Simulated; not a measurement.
# Ga4Tb2, r2SCAN +U: a self-consistent calculation at fixed positions

Program: an electronic-structure code (development build), plane waves with its own PAW datasets. The cell is strained, with displaced atoms. It was generated, and needn't be a real material.

## Input

Lengths are in Å, energies in eV and positions fractional. Keys for the starting density, mixing and convergence are left out.

```yaml
crystal:
  lattice:
    - [4.181805, -0.115471, 0.008545]
    - [-2.190903, 3.624089, -0.007765]
    - [0.016415, -0.007747, 7.865922]
  atoms:
    - { symbol: Ga, position: [0.334193, 0.696656, 0.244302] }
    - { symbol: Ga, position: [0.330583, 0.677529, 0.737252] }
    - { symbol: Ga, position: [0.660022, 0.3142, 0.245683] }
    - { symbol: Ga, position: [0.661004, 0.303907, 0.758219] }
    - { symbol: Tb, position: [0.012915, 0.998425, 0.006717], spin: 6.0 }
    - { symbol: Tb, position: [0.978282, 0.993337, 0.500621], spin: 6.0 }
kpoints:
  mp_grid: { grid: [5, 5, 3], shift: [0.5, 0.5, 0.0] }
magnetization:
  spin_polarized: true
scf:
  occupations: { method: fermi_dirac }
hamiltonian:
  pseudopotentials: { kind: paw }
  xc: r2scan
  hubbard:
    projectors: all-electron-ortho-atomic
    sites: [{ species: Tb, l: f, u_eff: 6.79 }]
basis:
  ecutwfc: 500
```

## Result

- Free energy: -35078.2820 eV per cell, -5846.3803 eV per atom (its zero depends on the PAW datasets)
- Energy extrapolated to zero smearing: -35078.2403 eV per cell
- Valence electrons: 90
- k-points at the start of the run: 38
- Spin: collinear
- Total spin moment of the cell: about 12.6 μB

Electrons near each atom are the smooth valence density's integral over a sphere (radii in Å: Ga 1.40, Tb 1.40). The spheres may overlap, only waves up to 11 Å⁻¹ are summed, and the values aren't ionic charges. The spin moments are the program's own, from other spheres that don't overlap.

| Atom | Electrons | Spin moment, μB |
|---|---|---|
| Ga 1 | 12.50 | -0.01 |
| Ga 2 | 12.44 | -0.01 |
| Ga 3 | 12.49 | -0.01 |
| Ga 4 | 12.45 | -0.01 |
| Tb 5 | 16.74 | 6.15 |
| Tb 6 | 16.73 | 6.15 |

Long-wave Fourier components of the smooth valence density, as its integral over the cell times exp(-iG·r), in electrons:

| h k l | d, Å | Re | Im |
|---|---|---|---|
| 0 0 1 | 7.866 | 0.41 | -0.70 |
| 0 0 2 | 3.933 | -13.8 | -3.18 |
| 1 -1 0 | 3.694 | 1.83 | -0.21 |
| 0 1 0 | 3.562 | 10.9 | 0.47 |
| 1 0 0 | 3.519 | 5.05 | 0.25 |
| 1 -1 1 | 3.349 | -1.28 | -3.56 |
| 1 -1 -1 | 3.338 | 0.79 | -3.04 |
| 0 1 -1 | 3.247 | -0.72 | -0.52 |
| 0 1 1 | 3.243 | 0.65 | -2.40 |
| 1 0 1 | 3.215 | -0.12 | -1.83 |
| 1 0 -1 | 3.209 | -0.15 | -1.41 |
| 1 -1 2 | 2.699 | 43.2 | 0.26 |
| 1 -1 -2 | 2.687 | 39.4 | 0.38 |
| 0 1 -2 | 2.643 | 30.8 | 1.03 |

This state isn't known to be the ground state. An open f shell has many self-consistent states, and a run often ends in a higher one.
